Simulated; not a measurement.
# S4Lu2Ca2, r2SCAN: a self-consistent calculation at fixed positions

Program: an electronic-structure code (development build), plane waves with its own PAW datasets. The cell is a known structure type with other elements put in, then strained and with its atoms displaced. It was generated, and needn't be a real material.

## Input

Lengths are in Å, energies in eV and positions fractional. Keys for the starting density, mixing and convergence are left out.

```yaml
crystal:
  lattice:
    - [1.853731, 3.04338, 0.01319]
    - [-1.858088, 3.045895, 0.035568]
    - [-0.096534, 0.121432, 15.596729]
  atoms:
    - { symbol: S, position: [0.410628, 0.323262, 0.143478] }
    - { symbol: S, position: [0.648523, 0.663564, 0.622131] }
    - { symbol: S, position: [0.366226, 0.30261, 0.355779] }
    - { symbol: S, position: [0.678039, 0.645284, 0.860938] }
    - { symbol: Lu, position: [0.972183, 0.996073, 0.248313] }
    - { symbol: Lu, position: [0.00161, 0.004517, 0.752399] }
    - { symbol: Ca, position: [0.008718, 0.982712, 0.007008] }
    - { symbol: Ca, position: [0.992964, 0.969376, 0.502244] }
kpoints:
  mp_grid: { grid: [6, 6, 2], shift: [0.5, 0.5, 0.5] }
magnetization:
  spin_polarized: false
scf:
  occupations: { method: gaussian, width: 0.0999 }
  lower_state_search: "off"
hamiltonian:
  pseudopotentials: { kind: paw }
  xc: r2scan
basis:
  ecutwfc: 500
```

## Result

- Free energy: -36768.8440 eV per cell, -4596.1055 eV per atom (its zero depends on the PAW datasets)
- Energy extrapolated to zero smearing: -36768.8344 eV per cell
- Valence electrons: 94
- k-points at the start of the run: 36
- Spin: not polarised

Electrons near each atom are the smooth valence density's integral over a sphere (radii in Å: S 1.32, Lu 1.40, Ca 1.40). The spheres may overlap, only waves up to 11 Å⁻¹ are summed, and the values aren't ionic charges.

| Atom | Electrons |
|---|---|
| S 1 | 5.52 |
| S 2 | 5.41 |
| S 3 | 5.46 |
| S 4 | 5.43 |
| Lu 5 | 23.06 |
| Lu 6 | 22.88 |
| Ca 7 | 8.42 |
| Ca 8 | 8.46 |

Long-wave Fourier components of the smooth valence density, as its integral over the cell times exp(-iG·r), in electrons:

| h k l | d, Å | Re | Im |
|---|---|---|---|
| 0 0 1 | 15.594 | 0.19 | -0.93 |
| 0 0 2 | 7.797 | -32.2 | -0.90 |
| 0 0 3 | 5.198 | -2.62 | 1.30 |
| 0 0 4 | 3.899 | 38.0 | -3.69 |
| 0 1 0 | 3.171 | 41.5 | 1.10 |
| 1 0 0 | 3.167 | 39.4 | 4.12 |
| 0 0 5 | 3.119 | 3.44 | 0.30 |
| 0 1 1 | 3.119 | -6.43 | -1.58 |
| 1 0 -1 | 3.105 | 3.68 | -1.53 |
| 1 0 1 | 3.103 | -2.63 | 1.18 |
| 0 1 -1 | 3.096 | 6.78 | 0.11 |
| 1 1 0 | 3.044 | 41.7 | 4.59 |
| 1 1 1 | 2.997 | 12.7 | -0.83 |
| 1 1 -1 | 2.979 | -10.2 | -0.23 |

This state isn't known to be the ground state.
